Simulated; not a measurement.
# Ba4Zn2P3, a composed functional: a self-consistent calculation at fixed positions

Program: an electronic-structure code (development build), plane waves with its own PAW datasets. The cell is a crystal's, with a point defect. It was generated, and needn't be a real material.

## Input

Lengths are in Å, energies in eV and positions fractional. Keys for the starting density, mixing and convergence are left out.

```yaml
crystal:
  lattice:
    - [-0.018648, 0.019362, 6.291823]
    - [6.705435, -0.01799, -0.019732]
    - [3.34459, 6.551597, -3.135903]
  atoms:
    - { symbol: Ba, position: [0.369896, 0.800214, 0.716879] }
    - { symbol: Ba, position: [0.686783, 0.14425, 0.327946] }
    - { symbol: Ba, position: [0.134583, 0.557345, 0.280773] }
    - { symbol: Ba, position: [0.815718, 0.47392, 0.687957] }
    - { symbol: Zn, position: [0.285672, 0.998389, 0.020398] }
    - { symbol: Zn, position: [0.707644, 0.033442, 0.976697] }
    - { symbol: P, position: [0.135189, 0.122682, 0.214423] }
    - { symbol: P, position: [0.381729, 0.338296, 0.756186] }
    - { symbol: P, position: [0.622508, 0.71697, 0.231702] }
kpoints:
  mp_grid: { grid: [2, 2, 2], shift: [0, 0, 0] }
magnetization:
  spin_polarized: false
scf:
  occupations: { method: cold, width: 0.0705 }
hamiltonian:
  pseudopotentials: { kind: paw }
  xc:
    exchange: pbe
    correlation: pbe
    exx: [{ coeff: 0.219, omega: 0.607 }, { coeff: 0.054 }]
total_charge: -1
basis:
  ecutwfc: 420
```

## Result

The hybrid ran on the mesh above. Its free energy and density were then corrected to a 3×3×3 mesh, by adding the change that a PBE run showed between the two meshes.

- Free energy: -32716.8235 eV per cell, -3635.2026 eV per atom (its zero depends on the PAW datasets)
- Valence electrons: 80
- k-points at the start of the run: 8
- Spin: not polarised

Electrons near each atom are the smooth valence density's integral over a sphere (radii in Å: Ba 1.40, Zn 1.40, P 1.39). The spheres may overlap, only waves up to 11 Å⁻¹ are summed, and the values aren't ionic charges.

| Atom | Electrons |
|---|---|
| Ba 1 | 7.44 |
| Ba 2 | 7.42 |
| Ba 3 | 7.44 |
| Ba 4 | 7.47 |
| Zn 5 | 11.32 |
| Zn 6 | 11.29 |
| P 7 | 4.43 |
| P 8 | 4.54 |
| P 9 | 4.58 |

Long-wave Fourier components of the smooth valence density, as its integral over the cell times exp(-iG·r), in electrons:

| h k l | d, Å | Re | Im |
|---|---|---|---|
| 0 0 1 | 6.570 | 13.8 | -3.50 |
| 0 1 0 | 5.986 | 14.0 | -1.80 |
| 0 1 1 | 5.960 | 19.9 | -6.82 |
| 1 0 0 | 5.688 | -8.27 | -0.51 |
| 1 0 -1 | 5.661 | -3.82 | 3.08 |
| 1 -1 -1 | 4.602 | -5.85 | 0.64 |
| 1 1 0 | 4.575 | -3.11 | -2.91 |
| 1 -1 0 | 3.784 | -14.6 | 1.33 |
| 1 1 1 | 3.756 | 2.84 | 1.42 |
| 1 -1 -2 | 3.755 | 7.10 | 0.69 |
| 1 1 -1 | 3.753 | -9.64 | -2.88 |
| 0 1 -1 | 3.676 | 21.4 | 2.37 |
| 0 1 2 | 3.658 | 26.2 | -0.34 |
| 1 0 1 | 3.605 | -5.15 | -7.08 |

This state isn't known to be the ground state.
